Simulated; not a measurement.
# In4S8Cd2, a composed functional: a self-consistent calculation at fixed positions

Program: an electronic-structure code (development build), plane waves with its own PAW datasets. The cell is a known structure type with other elements put in, then strained and with its atoms displaced. It was generated, and needn't be a real material.

## Input

Lengths are in Å, energies in eV and positions fractional. Keys for the starting density, mixing and convergence are left out.

```yaml
crystal:
  lattice:
    - [0.003105, 5.382654, 5.149218]
    - [5.260767, -0.023166, 5.175489]
    - [5.310888, 5.459046, -0.073287]
  atoms:
    - { symbol: In, position: [0.602056, 0.635439, 0.62085] }
    - { symbol: In, position: [0.10493, 0.607627, 0.623614] }
    - { symbol: In, position: [0.610035, 0.660284, 0.12105] }
    - { symbol: In, position: [0.654715, 0.12848, 0.638996] }
    - { symbol: S, position: [0.382368, 0.399095, 0.411322] }
    - { symbol: S, position: [0.434748, 0.843067, 0.832007] }
    - { symbol: S, position: [0.393372, 0.393176, 0.832745] }
    - { symbol: S, position: [0.856407, 0.432304, 0.865978] }
    - { symbol: S, position: [0.815208, 0.416914, 0.394896] }
    - { symbol: S, position: [0.890978, 0.833714, 0.864549] }
    - { symbol: S, position: [0.39161, 0.855157, 0.376579] }
    - { symbol: S, position: [0.904269, 0.841524, 0.43988] }
    - { symbol: Cd, position: [0.959796, 0.022063, 0.008355] }
    - { symbol: Cd, position: [0.275307, 0.246175, 0.256761] }
kpoints:
  mp_grid: { grid: [3, 3, 3], shift: [0.0, 0.0, 0.0] }
magnetization:
  spin_polarized: false
scf:
  occupations: { method: tetrahedron }
  lower_state_search: "off"
hamiltonian:
  pseudopotentials: { kind: paw }
  xc: { exchange: { pbe: 0.59, rpw86: 0.41 }, correlation: pbesol }
basis:
  ecutwfc: 420
```

## Result

- Free energy: -46360.6157 eV per cell, -3311.4726 eV per atom (its zero depends on the PAW datasets)
- Valence electrons: 140
- k-points at the start of the run: 14
- Spin: not polarised

Electrons near each atom are the smooth valence density's integral over a sphere (radii in Å: In 1.40, S 1.32, Cd 1.40). The spheres may overlap, only waves up to 11 Å⁻¹ are summed, and the values aren't ionic charges.

| Atom | Electrons |
|---|---|
| In 1 | 11.90 |
| In 2 | 12.16 |
| In 3 | 11.65 |
| In 4 | 11.60 |
| S 5 | 5.54 |
| S 6 | 5.52 |
| S 7 | 5.52 |
| S 8 | 5.59 |
| S 9 | 5.53 |
| S 10 | 5.54 |
| S 11 | 5.55 |
| S 12 | 5.65 |
| Cd 13 | 18.65 |
| Cd 14 | 18.72 |

Long-wave Fourier components of the smooth valence density, as the integral over the cell of the density times exp(-iG·r), in electrons:

| h k l | d, Å | Re | Im |
|---|---|---|---|
| 0 0 1 | 6.200 | -2.78 | 2.56 |
| 0 1 0 | 6.122 | -1.83 | 2.25 |
| 1 1 1 | 6.086 | -0.57 | 2.16 |
| 1 0 0 | 6.083 | -3.36 | 5.65 |
| 1 0 1 | 5.431 | -3.86 | 7.96 |
| 0 1 1 | 5.284 | 2.53 | -4.19 |
| 1 1 0 | 5.198 | -0.95 | 3.79 |
| 1 1 2 | 3.806 | 31.3 | -1.70 |
| 0 1 -1 | 3.791 | 31.7 | 1.80 |
| 1 -1 0 | 3.769 | 29.8 | 5.62 |
| 1 0 -1 | 3.722 | 30.9 | 2.24 |
| 2 1 1 | 3.721 | 28.7 | -11.8 |
| 1 2 1 | 3.689 | 30.6 | 0.04 |
| 1 0 2 | 3.283 | 30.9 | 26.3 |

This state isn't known to be the ground state.
